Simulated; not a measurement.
# Cs4Si2As4, a composed functional: a self-consistent calculation at fixed positions

Program: an electronic-structure code (development build), plane waves with its own PAW datasets. The cell is strained, with displaced atoms. It was generated, and needn't be a real material.

## Input

Lengths are in Å, energies in eV and positions fractional. Keys for the starting density, mixing and convergence are left out.

```yaml
crystal:
  lattice:
    - [0.038731, 0.008823, 6.503972]
    - [7.14462, -3.71056, 3.290296]
    - [7.167032, 3.827057, -3.203271]
  atoms:
    - { symbol: Cs, position: [0.32338, 0.000784, 0.686774] }
    - { symbol: Cs, position: [0.651088, 0.991885, 0.309103] }
    - { symbol: Cs, position: [0.160385, 0.691518, 0.021165] }
    - { symbol: Cs, position: [0.816303, 0.311503, 0.976805] }
    - { symbol: Si, position: [0.25072, 0.500124, 0.489632] }
    - { symbol: Si, position: [0.76378, 0.503876, 0.509739] }
    - { symbol: As, position: [0.329133, 0.756272, 0.415059] }
    - { symbol: As, position: [0.650318, 0.247699, 0.563081] }
    - { symbol: As, position: [0.126405, 0.455256, 0.717844] }
    - { symbol: As, position: [0.869772, 0.559319, 0.252298] }
kpoints:
  mp_grid: { grid: [4, 3, 3], shift: [0.0, 0.5, 0.0] }
magnetization:
  spin_polarized: false
scf:
  occupations: { method: fermi_dirac }
  lower_state_search: "off"
hamiltonian:
  pseudopotentials: { kind: paw }
  xc:
    exchange: { pbe: { weight: 1.0, kappa: 1.259, mu: 0.2022 } }
    correlation: lyp
basis:
  ecutwfc: 420
```

## Result

- Free energy: -43301.9907 eV per cell, -4330.1991 eV per atom (its zero depends on the PAW datasets)
- Energy extrapolated to zero smearing: -43301.9900 eV per cell
- Valence electrons: 104
- k-points at the start of the run: 19
- Spin: not polarised

Electrons near each atom are the smooth valence density's integral over a sphere (radii in Å: Cs 1.40, Si 1.40, As 1.40). The spheres may overlap, only waves up to 11 Å⁻¹ are summed, and the values aren't ionic charges.

| Atom | Electrons |
|---|---|
| Cs 1 | 6.70 |
| Cs 2 | 6.70 |
| Cs 3 | 6.71 |
| Cs 4 | 6.70 |
| Si 5 | 3.62 |
| Si 6 | 3.55 |
| As 7 | 14.20 |
| As 8 | 14.17 |
| As 9 | 14.37 |
| As 10 | 14.20 |

Long-wave Fourier components of the smooth valence density, as its integral over the cell times exp(-iG·r), in electrons:

| h k l | d, Å | Re | Im |
|---|---|---|---|
| 0 1 1 | 7.155 | 21.6 | 1.05 |
| 0 0 1 | 6.720 | -25.2 | -1.99 |
| 0 1 0 | 6.630 | -22.8 | 1.64 |
| 1 1 0 | 5.948 | -0.40 | 1.81 |
| 1 0 -1 | 5.894 | 1.76 | 1.63 |
| 1 0 0 | 4.933 | 3.85 | -0.74 |
| 1 1 -1 | 4.920 | 0.90 | -1.84 |
| 1 1 1 | 4.099 | -15.6 | -1.78 |
| 0 1 2 | 4.062 | -9.89 | 0.28 |
| 1 0 -2 | 4.057 | -20.8 | 4.83 |
| 1 2 0 | 4.051 | 23.5 | -2.52 |
| 1 -1 -1 | 4.024 | 20.5 | -1.64 |
| 0 2 1 | 4.003 | -8.83 | 0.93 |
| 1 2 1 | 3.869 | -2.21 | 0.41 |

This state isn't known to be the ground state.
